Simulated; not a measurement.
# Ti2Ge2Nd2, r2SCAN: a self-consistent calculation at fixed positions

Program: an electronic-structure code (development build), plane waves with its own PAW datasets. The cell is strained, with displaced atoms. It was generated, and needn't be a real material.

## Input

Lengths are in Å, energies in eV and positions fractional. Keys for the starting density, mixing and convergence are left out.

```yaml
crystal:
  lattice:
    - [4.109731, -0.030081, 0.034634]
    - [-0.030081, 4.032203, 0.031464]
    - [0.066033, 0.059988, 7.864662]
  atoms:
    - { symbol: Ti, position: [0.757877, 0.215546, 0.006219], spin: 1.0 }
    - { symbol: Ti, position: [0.248184, 0.744209, 0.999406], spin: 1.0 }
    - { symbol: Ge, position: [0.241834, 0.185213, 0.218545] }
    - { symbol: Ge, position: [0.749672, 0.723174, 0.754815] }
    - { symbol: Nd, position: [0.234385, 0.251555, 0.650335], spin: 3.0 }
    - { symbol: Nd, position: [0.778561, 0.70843, 0.3962], spin: 3.0 }
kpoints:
  mp_grid: { grid: [5, 5, 3], shift: [0.5, 0.0, 0.5] }
magnetization:
  spin_polarized: true
scf:
  occupations: { method: gaussian, width: 0.07 }
hamiltonian:
  pseudopotentials: { kind: paw }
  xc: r2scan
basis:
  ecutwfc: 500
```

## Result

- Free energy: -28308.7858 eV per cell, -4718.1310 eV per atom (its zero depends on the PAW datasets)
- Energy extrapolated to zero smearing: -28308.7812 eV per cell
- Valence electrons: 80
- k-points at the start of the run: 38
- Spin: collinear
- Total spin moment of the cell: about 10.7 μB

Electrons near each atom are the smooth valence density's integral over a sphere (radii in Å: Ti 1.40, Ge 1.40, Nd 1.40). The spheres may overlap, only waves up to 11 Å⁻¹ are summed, and the values aren't ionic charges. The spin moments are the program's own, from other spheres that don't overlap.

| Atom | Electrons | Spin moment, μB |
|---|---|---|
| Ti 1 | 10.85 | 1.03 |
| Ti 2 | 10.87 | 0.94 |
| Ge 3 | 13.20 | -0.07 |
| Ge 4 | 13.25 | -0.10 |
| Nd 5 | 11.62 | 3.33 |
| Nd 6 | 11.58 | 3.37 |

Long-wave Fourier components of the smooth valence density, as its integral over the cell times exp(-iG·r), in electrons:

| h k l | d, Å | Re | Im |
|---|---|---|---|
| 0 0 1 | 7.863 | 8.03 | 2.39 |
| 1 0 0 | 4.109 | 3.62 | -0.14 |
| 0 1 0 | 4.032 | 1.81 | 0.63 |
| 0 0 2 | 3.932 | -4.48 | -4.16 |
| 1 0 1 | 3.667 | -10.7 | -4.30 |
| 1 0 -1 | 3.617 | 8.67 | -2.63 |
| 0 1 1 | 3.610 | -5.42 | -7.81 |
| 0 1 -1 | 3.565 | 13.4 | 1.97 |
| 1 -1 0 | 2.900 | 16.3 | -4.90 |
| 1 0 2 | 2.865 | -15.1 | 3.00 |
| 1 1 0 | 2.856 | -16.1 | -5.36 |
| 0 1 2 | 2.837 | -16.8 | -0.82 |
| 1 0 -2 | 2.817 | 15.0 | 2.39 |
| 0 1 -2 | 2.793 | 14.5 | 5.31 |

This state isn't known to be the ground state. An open f shell has many self-consistent states, and a run often ends in a higher one.
